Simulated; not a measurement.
# Au2Yb, r2SCAN: a self-consistent calculation at fixed positions

Program: an electronic-structure code (development build), plane waves with its own PAW datasets. The cell is a known structure type with other elements put in, then strained and with its atoms displaced. It was generated, and needn't be a real material.

## Input

Lengths are in Å, energies in eV and positions fractional. Keys for the starting density, mixing and convergence are left out.

```yaml
crystal:
  lattice:
    - [-0.02441, 3.62753, -0.092411]
    - [3.883199, -0.02441, -0.069602]
    - [2.014006, 1.9139, -4.429059]
  atoms:
    - { symbol: Au, position: [0.284203, 0.306452, 0.309795] }
    - { symbol: Au, position: [0.570405, 0.623797, 0.677403] }
    - { symbol: Yb, position: [0.964359, 0.017451, 0.942039] }
kpoints:
  mp_grid: { grid: [6, 5, 4], shift: [0.5, 0.0, 0.0] }
magnetization:
  spin_polarized: false
scf:
  occupations: { method: fermi_dirac, width: 0.069 }
  lower_state_search: standard
hamiltonian:
  pseudopotentials: { kind: paw }
  xc: r2scan
basis:
  ecutwfc: 500
```

## Result

- Free energy: -40134.9490 eV per cell, -13378.3163 eV per atom (its zero depends on the PAW datasets)
- Energy extrapolated to zero smearing: -40134.9113 eV per cell
- Valence electrons: 62
- k-points at the start of the run: 60
- Spin: not polarised

Electrons near each atom are the smooth valence density's integral over a sphere (radii in Å: Au 1.40, Yb 1.40). The spheres may overlap, only waves up to 11 Å⁻¹ are summed, and the values aren't ionic charges.

| Atom | Electrons |
|---|---|
| Au 1 | 17.93 |
| Au 2 | 17.98 |
| Yb 3 | 22.18 |

Long-wave Fourier components of the smooth valence density, as the integral over the cell of the density times exp(-iG·r), in electrons:

| h k l | d, Å | Re | Im |
|---|---|---|---|
| 0 0 1 | 4.341 | 6.18 | 6.47 |
| 0 1 1 | 3.594 | 3.17 | 0.76 |
| 0 1 0 | 3.494 | 3.67 | -5.12 |
| 1 0 1 | 3.407 | 4.05 | 4.04 |
| 1 0 0 | 3.284 | 2.71 | -3.15 |
| 1 -1 0 | 2.668 | 34.7 | 9.89 |
| 1 1 1 | 2.630 | 28.9 | 20.4 |
| 0 1 2 | 2.363 | 28.4 | 13.3 |
| 1 0 2 | 2.321 | 23.1 | 20.2 |
| 1 1 2 | 2.315 | 2.91 | 4.39 |
| 1 -1 1 | 2.285 | 2.25 | 6.42 |
| 0 1 -1 | 2.279 | 28.7 | -3.09 |
| 1 -1 -1 | 2.261 | 8.24 | -1.47 |
| 1 0 -1 | 2.207 | 27.5 | 4.63 |

This state isn't known to be the ground state.
